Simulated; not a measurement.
# Rb2Sb2Au2, PBE: a self-consistent calculation at fixed positions

Program: an electronic-structure code (development build), plane waves with its own PAW datasets. The cell is a known structure type with other elements put in, at an estimated volume. It was generated, and needn't be a real material.

## Input

Lengths are in Å, energies in eV and positions fractional. Keys for the starting density, mixing and convergence are left out.

```yaml
crystal:
  lattice:
    - [4.593556, 0.0, 0.0]
    - [-2.296778, 3.978138, 0.0]
    - [0.0, 0.0, 10.18206]
  atoms:
    - { symbol: Rb, position: [0.0, 0.0, 0.0] }
    - { symbol: Rb, position: [0.0, 0.0, 0.5] }
    - { symbol: Sb, position: [0.3333, 0.6667, 0.75] }
    - { symbol: Sb, position: [0.6666, 0.3333, 0.25] }
    - { symbol: Au, position: [0.3333, 0.6667, 0.25] }
    - { symbol: Au, position: [0.6666, 0.3333, 0.75] }
kpoints:
  mp_grid: { grid: [5, 5, 2], shift: [0.0, 0.0, 0.5] }
magnetization:
  spin_polarized: false
scf:
  occupations: { method: gaussian, width: 0.1972 }
  lower_state_search: "off"
hamiltonian:
  pseudopotentials: { kind: paw }
  xc: pbe
basis:
  ecutwfc: 420
```

## Result

- Free energy: -45804.4086 eV per cell, -7634.0681 eV per atom (its zero depends on the PAW datasets)
- Energy extrapolated to zero smearing: -45804.3733 eV per cell
- Valence electrons: 86
- k-points at the start of the run: 9
- Spin: not polarised

Electrons near each atom are the smooth valence density's integral over a sphere (radii in Å: Rb 1.40, Sb 1.40, Au 1.40). The spheres may overlap, only waves up to 11 Å⁻¹ are summed, and the values aren't ionic charges.

| Atom | Electrons |
|---|---|
| Rb 1 | 7.49 |
| Rb 2 | 7.49 |
| Sb 3 | 13.20 |
| Sb 4 | 13.20 |
| Au 5 | 17.92 |
| Au 6 | 17.92 |

Long-wave Fourier components of the smooth valence density, as its integral over the cell times exp(-iG·r), in electrons:

| h k l | d, Å | Re | Im |
|---|---|---|---|
| 0 0 2 | 5.091 | -43.1 | 0.00 |
| 0 1 0 | 3.978 | -13.9 | 0.00 |
| 1 0 0 | 3.978 | -14.0 | -0.01 |
| 1 -1 0 | 3.978 | -14.0 | -0.01 |
| 0 1 1 | 3.705 | 5.77 | 0.00 |
| 0 1 -1 | 3.705 | -5.77 | 0.00 |
| 1 0 1 | 3.705 | -5.77 | 0.00 |
| 1 0 -1 | 3.705 | 5.77 | 0.00 |
| 1 -1 1 | 3.705 | 5.77 | 0.00 |
| 1 -1 -1 | 3.705 | -5.77 | 0.00 |
| 0 1 2 | 3.135 | 30.1 | 0.00 |
| 0 1 -2 | 3.135 | 30.1 | 0.00 |
| 1 0 2 | 3.135 | 30.1 | 0.01 |
| 1 0 -2 | 3.135 | 30.1 | 0.01 |

This state isn't known to be the ground state.
